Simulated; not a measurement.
# SbCl6Rb2, PBE: a self-consistent calculation at fixed positions

Program: an electronic-structure code (development build), plane waves with its own PAW datasets. The cell matches entry 1518096 of the Crystallography Open Database, at 1.045 times its volume per atom.

## Input

Lengths are in Å, energies in eV and positions fractional. Keys for the starting density, mixing and convergence are left out.

```yaml
crystal:
  lattice:
    - [0.0, 5.145272, 5.145272]
    - [5.145272, 0.0, 5.145272]
    - [5.145272, 5.145272, 0.0]
  atoms:
    - { symbol: Sb, position: [0.0, 0.0, 0.0] }
    - { symbol: Cl, position: [0.7603, 0.2397, 0.2397] }
    - { symbol: Cl, position: [0.2397, 0.7603, 0.2397] }
    - { symbol: Cl, position: [0.2397, 0.7603, 0.7603] }
    - { symbol: Cl, position: [0.7603, 0.2397, 0.7603] }
    - { symbol: Cl, position: [0.2397, 0.2397, 0.7603] }
    - { symbol: Cl, position: [0.7603, 0.7603, 0.2397] }
    - { symbol: Rb, position: [0.25, 0.25, 0.25] }
    - { symbol: Rb, position: [0.75, 0.75, 0.75] }
kpoints:
  mp_grid: { grid: [3, 3, 3], shift: [0.0, 0.0, 0.0] }
magnetization:
  spin_polarized: false
scf:
  occupations: { method: fermi_dirac }
  lower_state_search: "off"
hamiltonian:
  pseudopotentials: { kind: paw }
  xc: pbe
basis:
  ecutwfc: 420
```

## Result

- Free energy: -19508.2128 eV per cell, -2167.5792 eV per atom (its zero depends on the PAW datasets)
- Energy extrapolated to zero smearing: -19508.1642 eV per cell
- Valence electrons: 75
- k-points at the start of the run: 4
- Spin: not polarised

Electrons near each atom are the smooth valence density's integral over a sphere (radii in Å: Sb 1.40, Cl 1.28, Rb 1.40). The spheres may overlap, only waves up to 11 Å⁻¹ are summed, and the values aren't ionic charges.

| Atom | Electrons |
|---|---|
| Sb 1 | 13.10 |
| Cl 2 | 6.22 |
| Cl 3 | 6.22 |
| Cl 4 | 6.22 |
| Cl 5 | 6.22 |
| Cl 6 | 6.22 |
| Cl 7 | 6.22 |
| Rb 8 | 7.43 |
| Rb 9 | 7.43 |

Long-wave Fourier components of the smooth valence density, as its integral over the cell times exp(-iG·r), in electrons:

| h k l | d, Å | Re | Im |
|---|---|---|---|
| 0 0 1 | 5.941 | 14.8 | 0.00 |
| 0 1 0 | 5.941 | 14.8 | 0.00 |
| 1 0 0 | 5.941 | 14.8 | 0.00 |
| 1 1 1 | 5.941 | 14.8 | 0.00 |
| 0 1 1 | 5.145 | 10.1 | 0.00 |
| 1 0 1 | 5.145 | 10.1 | 0.00 |
| 1 1 0 | 5.145 | 10.1 | 0.00 |
| 0 1 -1 | 3.638 | 11.5 | 0.00 |
| 1 0 -1 | 3.638 | 11.5 | 0.00 |
| 1 1 2 | 3.638 | 11.5 | 0.00 |
| 1 2 1 | 3.638 | 11.5 | 0.00 |
| 1 -1 0 | 3.638 | 11.5 | 0.00 |
| 2 1 1 | 3.638 | 11.5 | 0.00 |
| 0 1 2 | 3.103 | 8.48 | 0.00 |

This state isn't known to be the ground state.
